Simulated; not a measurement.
# Si4Th2Os4, PBE: a self-consistent calculation at fixed positions

Program: an electronic-structure code (development build), plane waves with its own PAW datasets. The cell is strained, with displaced atoms. It was generated, and needn't be a real material.

## Input

Lengths are in Å, energies in eV and positions fractional. Keys for the starting density, mixing and convergence are left out.

```yaml
crystal:
  lattice:
    - [-2.131269, 6.255251, 4.927743]
    - [4.209423, -0.020682, 0.003814]
    - [2.089906, 2.067751, -4.923201]
  atoms:
    - { symbol: Si, position: [0.183909, 0.394457, 0.464158] }
    - { symbol: Si, position: [0.690693, 0.357922, 0.935996] }
    - { symbol: Si, position: [0.313196, 0.673363, 0.079896] }
    - { symbol: Si, position: [0.833168, 0.635896, 0.565523] }
    - { symbol: Th, position: [0.956822, 0.01215, 0.970385] }
    - { symbol: Th, position: [0.500642, 0.041471, 0.49354] }
    - { symbol: Os, position: [0.363213, 0.181279, 0.87494] }
    - { symbol: Os, position: [0.881286, 0.239581, 0.354157] }
    - { symbol: Os, position: [0.137586, 0.743561, 0.624083] }
    - { symbol: Os, position: [0.61061, 0.728448, 0.081013] }
kpoints:
  mp_grid: { grid: [3, 5, 4], shift: [0.5, 0.5, 0.0] }
magnetization:
  spin_polarized: false
scf:
  occupations: { method: fermi_dirac }
  lower_state_search: "off"
hamiltonian:
  pseudopotentials: { kind: paw }
  xc: pbe
basis:
  ecutwfc: 420
```

## Result

- Free energy: -74552.9830 eV per cell, -7455.2983 eV per atom (its zero depends on the PAW datasets)
- Energy extrapolated to zero smearing: -74552.8953 eV per cell
- Valence electrons: 104
- k-points at the start of the run: 31
- Spin: not polarised

Electrons near each atom are the smooth valence density's integral over a sphere (radii in Å: Si 1.40, Th 1.40, Os 1.40). The spheres may overlap, only waves up to 11 Å⁻¹ are summed, and the values aren't ionic charges.

| Atom | Electrons |
|---|---|
| Si 1 | 4.47 |
| Si 2 | 4.22 |
| Si 3 | 4.46 |
| Si 4 | 3.95 |
| Th 5 | 8.65 |
| Th 6 | 8.59 |
| Os 7 | 15.37 |
| Os 8 | 15.18 |
| Os 9 | 15.27 |
| Os 10 | 15.14 |

Long-wave Fourier components of the smooth valence density, as its integral over the cell times exp(-iG·r), in electrons:

| h k l | d, Å | Re | Im |
|---|---|---|---|
| 1 0 0 | 7.670 | -0.40 | -0.35 |
| 0 0 1 | 5.153 | 3.08 | 3.10 |
| 1 0 -1 | 4.926 | -36.2 | 5.05 |
| 0 1 0 | 3.873 | 10.3 | -0.59 |
| 1 -1 -1 | 3.868 | 4.51 | 1.86 |
| 2 0 0 | 3.835 | 5.35 | 3.50 |
| 1 0 1 | 3.832 | 4.23 | 2.68 |
| 1 -1 0 | 3.705 | -4.12 | -0.45 |
| 0 1 1 | 3.674 | -0.88 | 5.98 |
| 2 0 -1 | 3.563 | -2.82 | 5.26 |
| 2 -1 -1 | 3.269 | -0.98 | 1.31 |
| 1 1 0 | 3.254 | -0.17 | -3.63 |
| 2 -1 0 | 2.974 | -24.7 | 8.61 |
| 1 1 1 | 2.945 | -22.5 | -10.3 |

This state isn't known to be the ground state.
